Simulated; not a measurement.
# CdIn2Te3, a composed functional: a self-consistent calculation at fixed positions

Program: an electronic-structure code (development build), plane waves with its own PAW datasets. The cell is a crystal's, with a point defect. It was generated, and needn't be a real material.

## Input

Lengths are in Å, energies in eV and positions fractional. Keys for the starting density, mixing and convergence are left out.

```yaml
crystal:
  lattice:
    - [-0.001601, 6.337377, -0.030531]
    - [6.4003, -0.001601, 0.041383]
    - [3.157997, 3.198397, -6.337179]
  atoms:
    - { symbol: Cd, position: [0.033086, 0.010699, 0.963588] }
    - { symbol: In, position: [0.463689, 0.459778, 0.989741] }
    - { symbol: In, position: [0.755993, 0.227465, 0.466381] }
    - { symbol: Te, position: [0.328875, 0.359922, 0.740368] }
    - { symbol: Te, position: [0.873149, 0.865301, 0.734685] }
    - { symbol: Te, position: [0.106708, 0.642043, 0.275974] }
kpoints:
  mp_grid: { grid: [2, 2, 2], shift: [0, 0, 0] }
magnetization:
  spin_polarized: false
scf:
  occupations: { method: fermi_dirac }
hamiltonian:
  pseudopotentials: { kind: paw }
  xc:
    exchange: pbe
    correlation: pbe
    exx: { coeff: 0.49, omega: 0.148 }
basis:
  ecutwfc: 420
```

## Result

The hybrid ran on the mesh above. Its free energy and density were then corrected to a 3×3×3 mesh, by adding the change that a PBE run showed between the two meshes.

- Free energy: -40438.7519 eV per cell, -6739.7920 eV per atom (its zero depends on the PAW datasets)
- Valence electrons: 94
- k-points at the start of the run: 8
- Spin: not polarised

Electrons near each atom are the smooth valence density's integral over a sphere (radii in Å: Cd 1.40, In 1.40, Te 1.40). The spheres may overlap, only waves up to 11 Å⁻¹ are summed, and the values aren't ionic charges.

| Atom | Electrons |
|---|---|
| Cd 1 | 18.85 |
| In 2 | 11.23 |
| In 3 | 11.30 |
| Te 4 | 14.28 |
| Te 5 | 14.13 |
| Te 6 | 14.08 |

Long-wave Fourier components of the smooth valence density, as its integral over the cell times exp(-iG·r), in electrons:

| h k l | d, Å | Re | Im |
|---|---|---|---|
| 0 0 1 | 6.342 | 13.2 | 16.4 |
| 0 1 0 | 5.744 | 0.46 | -4.22 |
| 1 0 1 | 5.691 | 0.87 | -19.6 |
| 0 1 1 | 5.684 | 15.1 | 16.3 |
| 1 0 0 | 5.647 | 20.7 | -5.89 |
| 1 -1 0 | 4.504 | 28.6 | -1.77 |
| 1 1 1 | 4.502 | 4.12 | -8.15 |
| 1 -1 1 | 3.700 | 28.7 | 34.8 |
| 1 1 0 | 3.675 | 25.9 | 33.1 |
| 1 1 2 | 3.667 | 34.1 | -18.6 |
| 1 -1 -1 | 3.645 | 34.8 | -41.4 |
| 0 1 -1 | 3.549 | -1.32 | -6.05 |
| 1 0 2 | 3.533 | -4.59 | 18.3 |
| 0 1 2 | 3.507 | 14.5 | -14.6 |

This state isn't known to be the ground state.
